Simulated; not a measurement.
# Au4Sb8, r2SCAN with spin-orbit coupling: a self-consistent calculation at fixed positions

Program: an electronic-structure code (development build), plane waves with its own PAW datasets. The cell is a known structure type with other elements put in, then strained and with its atoms displaced. It was generated, and needn't be a real material.

## Input

Lengths are in Å, energies in eV and positions fractional. Keys for the starting density, mixing and convergence are left out.

```yaml
crystal:
  lattice:
    - [7.049198, 0.246691, 0.05906]
    - [0.20074, 5.676877, -0.06479]
    - [3.590632, 0.031579, 7.657959]
  atoms:
    - { symbol: Au, position: [0.751136, 0.451748, 0.399656] }
    - { symbol: Au, position: [0.762797, 0.917135, 0.103834] }
    - { symbol: Au, position: [0.257826, 0.548148, 0.613623] }
    - { symbol: Au, position: [0.245122, 0.077919, 0.902626] }
    - { symbol: Sb, position: [0.57143, 0.75715, 0.694596] }
    - { symbol: Sb, position: [0.924948, 0.260204, 0.801672] }
    - { symbol: Sb, position: [0.418973, 0.229782, 0.299424] }
    - { symbol: Sb, position: [0.086077, 0.730745, 0.19296] }
    - { symbol: Sb, position: [0.847208, 0.072343, 0.577148] }
    - { symbol: Sb, position: [0.683646, 0.605559, 0.923636] }
    - { symbol: Sb, position: [0.164015, 0.913759, 0.413423] }
    - { symbol: Sb, position: [0.323245, 0.374319, 0.098982] }
kpoints:
  mp_grid: { grid: [3, 3, 3], shift: [0.5, 0.5, 0.5] }
magnetization:
  noncollinear: true
  spin_orbit: true
scf:
  occupations: { method: fermi_dirac }
hamiltonian:
  pseudopotentials: { kind: paw_fr }
  xc: r2scan
basis:
  ecutwfc: 500
```

## Result

- Free energy: -104448.1181 eV per cell, -8704.0098 eV per atom (its zero depends on the PAW datasets)
- Energy extrapolated to zero smearing: -104448.1027 eV per cell
- Valence electrons: 196
- k-points at the start of the run: 14
- Spin: spinor wavefunctions, with every site's spin moment under 0.01 μB

Electrons near each atom are the smooth valence density's integral over a sphere (radii in Å: Au 1.40, Sb 1.40). The spheres may overlap, only waves up to 11 Å⁻¹ are summed, and the values aren't ionic charges.

| Atom | Electrons |
|---|---|
| Au 1 | 17.78 |
| Au 2 | 17.85 |
| Au 3 | 17.76 |
| Au 4 | 17.84 |
| Sb 5 | 13.34 |
| Sb 6 | 13.48 |
| Sb 7 | 13.65 |
| Sb 8 | 13.50 |
| Sb 9 | 13.81 |
| Sb 10 | 13.54 |
| Sb 11 | 13.89 |
| Sb 12 | 13.79 |

Long-wave Fourier components of the smooth valence density, as its integral over the cell times exp(-iG·r), in electrons:

| h k l | d, Å | Re | Im |
|---|---|---|---|
| 0 0 1 | 7.626 | 0.62 | -1.77 |
| 1 0 1 | 6.433 | -9.71 | -0.46 |
| 1 0 0 | 6.344 | 3.93 | -1.80 |
| 0 1 0 | 5.665 | 0.52 | 0.21 |
| 0 1 -1 | 4.601 | 10.4 | 0.65 |
| 0 1 1 | 4.495 | 11.1 | -1.95 |
| 1 1 0 | 4.390 | 6.95 | -1.13 |
| 1 1 1 | 4.371 | 8.08 | 2.77 |
| 1 0 2 | 4.157 | 0.05 | 6.95 |
| 1 -1 1 | 4.142 | -17.9 | -2.83 |
| 1 0 -1 | 4.085 | -0.19 | -0.64 |
| 1 -1 0 | 4.079 | 25.0 | -1.57 |
| 0 0 2 | 3.813 | 2.07 | -2.71 |
| 2 0 1 | 3.518 | -4.89 | 1.36 |

This state isn't known to be the ground state.
